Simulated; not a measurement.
# O10Sr2CsTa3, a composed functional: a self-consistent calculation at fixed positions

Program: an electronic-structure code (development build), plane waves with its own PAW datasets. The cell is strained, with displaced atoms. It was generated, and needn't be a real material.

## Input

Lengths are in Å, energies in eV and positions fractional. Keys for the starting density, mixing and convergence are left out.

```yaml
crystal:
  lattice:
    - [3.88277343, 0.11074486, -0.0441632]
    - [0.11074486, 3.95202049, 0.02071788]
    - [-0.17597205, 0.08255219, 15.03374829]
  atoms:
    - { symbol: O, position: [0.98515849, 0.50585882, 0.25257865] }
    - { symbol: O, position: [0.48507267, 0.99920965, 0.25674558] }
    - { symbol: O, position: [0.00037551, 0.50429843, 0.74633499] }
    - { symbol: O, position: [0.5007175, 0.01120748, 0.74424134] }
    - { symbol: Sr, position: [0.51219027, 0.48446985, 0.14855358] }
    - { symbol: Sr, position: [0.50040517, 0.48887198, 0.85285521] }
    - { symbol: O, position: [0.00579858, 0.01149079, 0.39240845] }
    - { symbol: O, position: [0.99669058, 0.98933235, 0.60626135] }
    - { symbol: Cs, position: [0.50343226, 0.5058529, 0.49866845] }
    - { symbol: Ta, position: [0.98876135, 0.99780396, 0.28317858] }
    - { symbol: Ta, position: [0.99720306, 0.99816938, 0.72104955] }
    - { symbol: O, position: [0.99731816, 0.00699512, 0.12809576] }
    - { symbol: O, position: [0.00377706, 0.99833843, 0.86960703] }
    - { symbol: O, position: [0.00299027, 0.50152099, 0.00199578] }
    - { symbol: O, position: [0.50474856, 0.01221763, 0.99813102] }
    - { symbol: Ta, position: [0.00109731, 0.00518214, 0.00093375] }
kpoints:
  mp_grid: { grid: [5, 5, 2], shift: [0.5, 0.5, 0.0] }
magnetization:
  spin_polarized: false
scf:
  occupations: { method: fermi_dirac }
  lower_state_search: "off"
hamiltonian:
  pseudopotentials: { kind: paw }
  xc: { exchange: { b88: 0.32, slater: 0.68 }, correlation: pbe }
basis:
  ecutwfc: 420
```

## Result

- Free energy: -47137.2338 eV per cell, -2946.0771 eV per atom (its zero depends on the PAW datasets)
- Energy extrapolated to zero smearing: -47137.2338 eV per cell
- Valence electrons: 128
- k-points at the start of the run: 26
- Spin: not polarised

Electrons near each atom are the smooth valence density's integral over a sphere (radii in Å: O 0.95, Sr 1.40, Cs 1.40, Ta 1.40). The spheres may overlap, only waves up to 11 Å⁻¹ are summed, and the values aren't ionic charges.

| Atom | Electrons |
|---|---|
| O 1 | 5.75 |
| O 2 | 5.78 |
| O 3 | 5.76 |
| O 4 | 5.78 |
| Sr 5 | 8.13 |
| Sr 6 | 8.12 |
| O 7 | 5.88 |
| O 8 | 5.76 |
| Cs 9 | 6.67 |
| Ta 10 | 12.62 |
| Ta 11 | 12.38 |
| O 12 | 5.72 |
| O 13 | 5.71 |
| O 14 | 5.76 |
| O 15 | 5.80 |
| Ta 16 | 12.28 |

Long-wave Fourier components of the smooth valence density, as the integral over the cell of the density times exp(-iG·r), in electrons:

| h k l | d, Å | Re | Im |
|---|---|---|---|
| 0 0 1 | 15.030 | 20.7 | -0.09 |
| 0 0 2 | 7.515 | -16.7 | 0.55 |
| 0 0 3 | 5.010 | 10.2 | -0.65 |
| 0 1 0 | 3.947 | 28.8 | -1.48 |
| 1 0 0 | 3.877 | 28.6 | 1.19 |
| 0 1 1 | 3.829 | 0.76 | -1.32 |
| 0 1 -1 | 3.807 | 1.40 | -1.70 |
| 1 0 -1 | 3.776 | 0.74 | 0.14 |
| 0 0 4 | 3.757 | 24.6 | -0.94 |
| 1 0 1 | 3.733 | 2.14 | 0.06 |
| 0 1 2 | 3.511 | -5.24 | 0.20 |
| 1 0 -2 | 3.479 | -6.13 | -0.45 |
| 0 1 -2 | 3.478 | -5.63 | -0.89 |
| 1 0 2 | 3.413 | -4.57 | -0.86 |

This state isn't known to be the ground state.
